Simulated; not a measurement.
# Au4Pb2P4, Hartree-Fock: a self-consistent calculation at fixed positions

Program: an electronic-structure code (development build), plane waves with its own PAW datasets. The cell is strained, with displaced atoms. It was generated, and needn't be a real material.

## Input

Lengths are in Å, energies in eV and positions fractional. Keys for the starting density, mixing and convergence are left out.

```yaml
crystal:
  lattice:
    - [3.272433, 0.011976, 0.000353]
    - [1.615176, -5.672045, 0.02827]
    - [-0.001225, 0.055431, -11.270759]
  atoms:
    - { symbol: Au, position: [0.215634, 0.548143, 0.74323] }
    - { symbol: Au, position: [0.816009, 0.451936, 0.249254] }
    - { symbol: Au, position: [0.035324, 0.970222, 0.996024] }
    - { symbol: Au, position: [0.926469, 0.005525, 0.503087] }
    - { symbol: Pb, position: [0.423934, 0.062741, 0.752515] }
    - { symbol: Pb, position: [0.50613, 0.96263, 0.252049] }
    - { symbol: P, position: [0.172207, 0.624321, 0.962923] }
    - { symbol: P, position: [0.74301, 0.404304, 0.469803] }
    - { symbol: P, position: [0.829582, 0.415002, 0.048952] }
    - { symbol: P, position: [0.193316, 0.593069, 0.549447] }
kpoints:
  mp_grid: { grid: [4, 2, 1], shift: [0, 0, 0] }
magnetization:
  spin_polarized: false
scf:
  occupations: { method: cold, width: 0.1229 }
hamiltonian:
  pseudopotentials: { kind: paw }
  xc: hf
basis:
  ecutwfc: 420
```

## Result

The hybrid ran on the mesh above. Its free energy and density were then corrected to a 6×3×2 mesh, by adding the change that a PBE run showed between the two meshes.

- Free energy: -78581.4064 eV per cell, -7858.1406 eV per atom (its zero depends on the PAW datasets)
- Valence electrons: 124
- k-points at the start of the run: 6
- Spin: not polarised

Electrons near each atom are the smooth valence density's integral over a sphere (radii in Å: Au 1.40, Pb 1.40, P 1.39). The spheres may overlap, only waves up to 11 Å⁻¹ are summed, and the values aren't ionic charges.

| Atom | Electrons |
|---|---|
| Au 1 | 18.15 |
| Au 2 | 18.06 |
| Au 3 | 18.28 |
| Au 4 | 18.07 |
| Pb 5 | 11.92 |
| Pb 6 | 11.90 |
| P 7 | 5.62 |
| P 8 | 5.11 |
| P 9 | 4.96 |
| P 10 | 5.30 |

Long-wave Fourier components of the smooth valence density, as its integral over the cell times exp(-iG·r), in electrons:

| h k l | d, Å | Re | Im |
|---|---|---|---|
| 0 0 1 | 11.270 | -0.69 | 1.00 |
| 0 1 0 | 5.678 | 10.9 | 1.46 |
| 0 0 2 | 5.635 | -9.90 | -1.97 |
| 0 1 -1 | 5.091 | 5.35 | 3.82 |
| 0 1 1 | 5.051 | -4.18 | 4.17 |
| 0 1 -2 | 4.019 | 30.2 | 1.07 |
| 0 1 2 | 3.980 | 30.1 | 6.94 |
| 0 0 3 | 3.757 | 1.29 | 2.22 |
| 1 0 0 | 3.151 | 18.3 | -1.19 |
| 0 1 -3 | 3.147 | -0.80 | 2.28 |
| 1 1 0 | 3.138 | 9.96 | 2.79 |
| 0 1 3 | 3.119 | -1.96 | 6.00 |
| 1 0 1 | 3.036 | 29.9 | -8.44 |
| 1 0 -1 | 3.032 | -26.0 | -6.90 |

This state isn't known to be the ground state.
